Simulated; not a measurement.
# Ba2YCu3O7, r2SCAN: a self-consistent calculation at fixed positions

Program: an electronic-structure code (development build), plane waves with its own PAW datasets. The cell is strained, with displaced atoms. It was generated, and needn't be a real material.

## Input

Lengths are in Å, energies in eV and positions fractional. Keys for the starting density, mixing and convergence are left out.

```yaml
crystal:
  lattice:
    - [3.781983, -0.003423, -0.036121]
    - [-0.003483, 3.939551, 0.039528]
    - [-0.110196, 0.118492, 11.976969]
  atoms:
    - { symbol: Ba, position: [0.520625, 0.489625, 0.167341] }
    - { symbol: Ba, position: [0.510438, 0.487814, 0.801562] }
    - { symbol: "Y", position: [0.520496, 0.498923, 0.504206] }
    - { symbol: Cu, position: [0.006089, 0.991192, 0.99693] }
    - { symbol: Cu, position: [0.014153, 0.005116, 0.36167] }
    - { symbol: Cu, position: [0.979403, 0.99312, 0.648938] }
    - { symbol: O, position: [0.011927, 0.988735, 0.158557] }
    - { symbol: O, position: [0.025925, 0.999128, 0.829648] }
    - { symbol: O, position: [0.537209, 0.033139, 0.381249] }
    - { symbol: O, position: [0.513326, 0.98008, 0.615298] }
    - { symbol: O, position: [0.024791, 0.522465, 0.3774] }
    - { symbol: O, position: [0.00089, 0.507335, 0.62063] }
    - { symbol: O, position: [0.964962, 0.509724, 0.999674] }
kpoints:
  mp_grid: { grid: [5, 5, 2], shift: [0.0, 0.5, 0.0] }
magnetization:
  spin_polarized: false
scf:
  occupations: { method: cold, width: 0.0666 }
  lower_state_search: "off"
hamiltonian:
  pseudopotentials: { kind: paw }
  xc: r2scan
basis:
  ecutwfc: 500
```

## Result

- Free energy: -39670.1033 eV per cell, -3051.5464 eV per atom (its zero depends on the PAW datasets)
- Energy extrapolated to zero smearing: -39670.1023 eV per cell
- Valence electrons: 130
- k-points at the start of the run: 26
- Spin: not polarised

Electrons near each atom are the smooth valence density's integral over a sphere (radii in Å: Ba 1.40, Y 1.40, Cu 1.40, O 0.95). The spheres may overlap, only waves up to 11 Å⁻¹ are summed, and the values aren't ionic charges.

| Atom | Electrons |
|---|---|
| Ba 1 | 7.38 |
| Ba 2 | 7.42 |
| Y 3 | 8.93 |
| Cu 4 | 18.91 |
| Cu 5 | 19.14 |
| Cu 6 | 19.21 |
| O 7 | 5.63 |
| O 8 | 5.64 |
| O 9 | 5.71 |
| O 10 | 5.75 |
| O 11 | 5.69 |
| O 12 | 5.73 |
| O 13 | 5.63 |

Long-wave Fourier components of the smooth valence density, as the integral over the cell of the density times exp(-iG·r), in electrons:

| h k l | d, Å | Re | Im |
|---|---|---|---|
| 0 0 1 | 11.974 | -12.6 | 2.20 |
| 0 0 2 | 5.987 | 10.3 | -1.48 |
| 0 0 3 | 3.991 | 36.2 | -5.14 |
| 0 1 0 | 3.939 | 35.7 | 1.55 |
| 1 0 0 | 3.781 | 46.1 | 2.53 |
| 0 1 1 | 3.764 | -2.59 | 1.29 |
| 0 1 -1 | 3.720 | 0.19 | 0.10 |
| 1 0 -1 | 3.626 | 11.2 | -1.93 |
| 1 0 1 | 3.587 | 7.01 | -0.90 |
| 0 1 2 | 3.321 | 1.09 | 3.28 |
| 0 1 -2 | 3.261 | -3.79 | -0.78 |
| 1 0 -2 | 3.224 | 3.26 | -0.98 |
| 1 0 2 | 3.170 | 10.8 | 3.06 |
| 0 0 4 | 2.993 | -25.0 | 2.39 |

This state isn't known to be the ground state.
